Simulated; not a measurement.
# TbAl2Ge2, PBE: a self-consistent calculation at fixed positions

Program: an electronic-structure code (development build), plane waves with its own PAW datasets. The cell is strained, with displaced atoms. It was generated, and needn't be a real material.

## Input

Lengths are in Å, energies in eV and positions fractional. Keys for the starting density, mixing and convergence are left out.

```yaml
crystal:
  lattice:
    - [4.290212, 0.040986, -0.086021]
    - [-2.109611, 3.612781, 0.063471]
    - [-0.135202, 0.037133, 6.710367]
  atoms:
    - { symbol: Tb, position: [0.987534, 0.001305, 0.986031] }
    - { symbol: Al, position: [0.337784, 0.631026, 0.633131] }
    - { symbol: Al, position: [0.669487, 0.340888, 0.360526] }
    - { symbol: Ge, position: [0.319472, 0.668063, 0.253562] }
    - { symbol: Ge, position: [0.664092, 0.322203, 0.751002] }
kpoints:
  mp_grid: { grid: [5, 5, 3], shift: [0.5, 0.0, 0.5] }
magnetization:
  spin_polarized: false
scf:
  occupations: { method: fermi_dirac }
  lower_state_search: "off"
hamiltonian:
  pseudopotentials: { kind: paw }
  xc: pbe
basis:
  ecutwfc: 420
```

## Result

- Free energy: -19605.7658 eV per cell, -3921.1532 eV per atom (its zero depends on the PAW datasets)
- Energy extrapolated to zero smearing: -19605.3349 eV per cell
- Valence electrons: 53
- k-points at the start of the run: 38
- Spin: not polarised

Electrons near each atom are the smooth valence density's integral over a sphere (radii in Å: Tb 1.40, Al 1.40, Ge 1.40). The spheres may overlap, only waves up to 11 Å⁻¹ are summed, and the values aren't ionic charges.

| Atom | Electrons |
|---|---|
| Tb 1 | 16.91 |
| Al 2 | 2.16 |
| Al 3 | 2.14 |
| Ge 4 | 13.21 |
| Ge 5 | 13.24 |

Long-wave Fourier components of the smooth valence density, as the integral over the cell of the density times exp(-iG·r), in electrons:

| h k l | d, Å | Re | Im |
|---|---|---|---|
| 0 0 1 | 6.706 | 13.7 | 1.43 |
| 1 0 0 | 3.724 | 2.21 | 0.55 |
| 1 -1 0 | 3.661 | 0.41 | 0.98 |
| 0 1 0 | 3.633 | 2.11 | -0.52 |
| 0 0 2 | 3.353 | -8.45 | 2.81 |
| 1 0 -1 | 3.297 | 30.2 | 1.11 |
| 1 -1 -1 | 3.269 | -3.11 | -0.78 |
| 1 0 1 | 3.216 | -4.46 | 1.37 |
| 0 1 1 | 3.210 | 29.9 | 1.23 |
| 0 1 -1 | 3.179 | -4.40 | -1.89 |
| 1 -1 1 | 3.160 | 27.9 | 2.27 |
| 1 0 -2 | 2.529 | 18.2 | -0.39 |
| 1 -1 -2 | 2.524 | 19.8 | -0.35 |
| 0 1 2 | 2.478 | 17.7 | 1.71 |

This state isn't known to be the ground state. Spin polarisation was switched off, and a magnetic state may lie much lower.
